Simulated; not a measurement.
# O7ZnS, PBE: a self-consistent calculation at fixed positions

Program: an electronic-structure code (development build), plane waves with its own PAW datasets. The system is an isolated atom, molecule or cluster in a periodic box.

## Input

Lengths are in Å, energies in eV and positions fractional. Keys for the starting density, mixing and convergence are left out.

```yaml
crystal:
  lattice:
    - [12.495373, 0.0, 0.0]
    - [0.0, 13.65349, 0.0]
    - [0.0, 0.0, 12.670184]
  atoms:
    - { symbol: O, position: [0.510950449, 0.32980109, 0.588697332] }
    - { symbol: O, position: [0.37187498, 0.447818828, 0.644603753] }
    - { symbol: O, position: [0.360368254, 0.378045695, 0.468697816] }
    - { symbol: O, position: [0.485078865, 0.67019891, 0.41824679] }
    - { symbol: O, position: [0.625432002, 0.541718326, 0.355396247] }
    - { symbol: O, position: [0.495250119, 0.490844399, 0.501006283] }
    - { symbol: O, position: [0.639631746, 0.626261806, 0.540077596] }
    - { symbol: Zn, position: [0.564175481, 0.587956586, 0.444475759] }
    - { symbol: S, position: [0.436414301, 0.414306368, 0.55312765] }
kpoints:
  mp_grid: { grid: [1, 1, 1], shift: [0.0, 0.0, 0.0] }
magnetization:
  spin_polarized: false
scf:
  occupations: { method: fermi_dirac }
  lower_state_search: "off"
hamiltonian:
  pseudopotentials: { kind: paw }
  xc: pbe
basis:
  ecutwfc: 420
```

## Result

- Free energy: -8170.0866 eV per cell, -907.7874 eV per atom (its zero depends on the PAW datasets)
- Energy extrapolated to zero smearing: -8169.8311 eV per cell
- Valence electrons: 60
- k-points at the start of the run: 1
- Spin: not polarised

Electrons near each atom are the smooth valence density's integral over a sphere (radii in Å: O 0.95, Zn 1.40, S 1.32). The spheres may overlap, only waves up to 11 Å⁻¹ are summed, and the values aren't ionic charges.

| Atom | Electrons |
|---|---|
| O 1 | 5.64 |
| O 2 | 5.75 |
| O 3 | 5.69 |
| O 4 | 5.55 |
| O 5 | 5.60 |
| O 6 | 6.07 |
| O 7 | 5.44 |
| Zn 8 | 15.68 |
| S 9 | 9.81 |

Long-wave Fourier components of the smooth valence density, as its integral over the cell times exp(-iG·r), in electrons:

| h k l | d, Å | Re | Im |
|---|---|---|---|
| 0 1 0 | 13.653 | -46.0 | 2.56 |
| 0 0 1 | 12.670 | -51.0 | -1.51 |
| 1 0 0 | 12.495 | -49.2 | 1.95 |
| 0 1 1 | 9.287 | 47.7 | -1.07 |
| 0 1 -1 | 9.287 | 29.8 | -4.10 |
| 1 1 0 | 9.218 | 26.0 | -4.06 |
| 1 -1 0 | 9.218 | 48.6 | 0.75 |
| 1 0 1 | 8.897 | 48.4 | -0.28 |
| 1 0 -1 | 8.897 | 35.9 | -3.31 |
| 1 1 1 | 7.454 | -36.7 | 2.44 |
| 1 1 -1 | 7.454 | -7.26 | 5.37 |
| 1 -1 1 | 7.454 | -39.7 | -2.38 |
| 1 -1 -1 | 7.454 | -43.7 | 0.59 |
| 0 2 0 | 6.827 | 16.1 | -4.10 |

This state isn't known to be the ground state.
